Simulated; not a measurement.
# O6Cr2, r2SCAN: a self-consistent calculation at fixed positions

Program: an electronic-structure code (development build), plane waves with its own PAW datasets. The cell is strained, with displaced atoms. It was generated, and needn't be a real material.

## Input

Lengths are in Å, energies in eV and positions fractional. Keys for the starting density, mixing and convergence are left out.

```yaml
crystal:
  lattice:
    - [2.28567822, 4.13786127, -0.02149899]
    - [2.4273045, -4.21712367, 0.01058627]
    - [0.01308661, 0.02153391, -5.66538707]
  atoms:
    - { symbol: O, position: [0.14361638, 0.45516423, 0.75882746] }
    - { symbol: O, position: [0.46460653, 0.14204841, 0.25809024] }
    - { symbol: Cr, position: [0.90469739, 0.10750693, 0.74631865] }
    - { symbol: Cr, position: [0.09542767, 0.8885683, 0.25398931] }
    - { symbol: O, position: [0.88069779, 0.88193675, 0.99499228] }
    - { symbol: O, position: [0.89328531, 0.88818507, 0.49870711] }
    - { symbol: O, position: [0.65703475, 0.2094704, 0.75393793] }
    - { symbol: O, position: [0.20341345, 0.65960696, 0.24621156] }
kpoints:
  mp_grid: { grid: [5, 4, 3], shift: [0.5, 0.5, 0.5] }
magnetization:
  spin_polarized: false
scf:
  occupations: { method: fermi_dirac }
  lower_state_search: "off"
hamiltonian:
  pseudopotentials: { kind: paw }
  xc: r2scan
basis:
  ecutwfc: 500
```

## Result

- Free energy: -10170.5549 eV per cell, -1271.3194 eV per atom (its zero depends on the PAW datasets)
- Energy extrapolated to zero smearing: -10170.5549 eV per cell
- Valence electrons: 64
- k-points at the start of the run: 30
- Spin: not polarised

Electrons near each atom are the smooth valence density's integral over a sphere (radii in Å: O 0.95, Cr 1.40). The spheres may overlap, only waves up to 11 Å⁻¹ are summed, and the values aren't ionic charges.

| Atom | Electrons |
|---|---|
| O 1 | 5.90 |
| O 2 | 5.78 |
| Cr 3 | 17.61 |
| Cr 4 | 17.71 |
| O 5 | 5.76 |
| O 6 | 5.85 |
| O 7 | 5.86 |
| O 8 | 5.96 |

Long-wave Fourier components of the smooth valence density, as the integral over the cell of the density times exp(-iG·r), in electrons:

| h k l | d, Å | Re | Im |
|---|---|---|---|
| 0 0 1 | 5.665 | -0.26 | 0.12 |
| 1 -1 0 | 4.176 | 2.41 | -0.36 |
| 0 1 0 | 4.164 | 21.3 | 0.97 |
| 1 0 0 | 4.045 | 22.2 | 0.94 |
| 1 -1 1 | 3.374 | -24.9 | 1.40 |
| 0 1 1 | 3.356 | 17.5 | -3.34 |
| 0 1 -1 | 3.354 | -19.4 | 3.77 |
| 1 -1 -1 | 3.349 | 24.1 | -0.05 |
| 1 0 1 | 3.304 | -17.0 | 3.78 |
| 1 0 -1 | 3.280 | 16.4 | -3.48 |
| 0 0 2 | 2.833 | -25.9 | 1.31 |
| 1 -2 0 | 2.433 | 4.28 | -13.2 |
| 2 -1 0 | 2.362 | 6.12 | 12.8 |
| 1 1 0 | 2.356 | 15.3 | 17.2 |

This state isn't known to be the ground state. Spin polarisation was switched off, and a magnetic state may lie much lower.
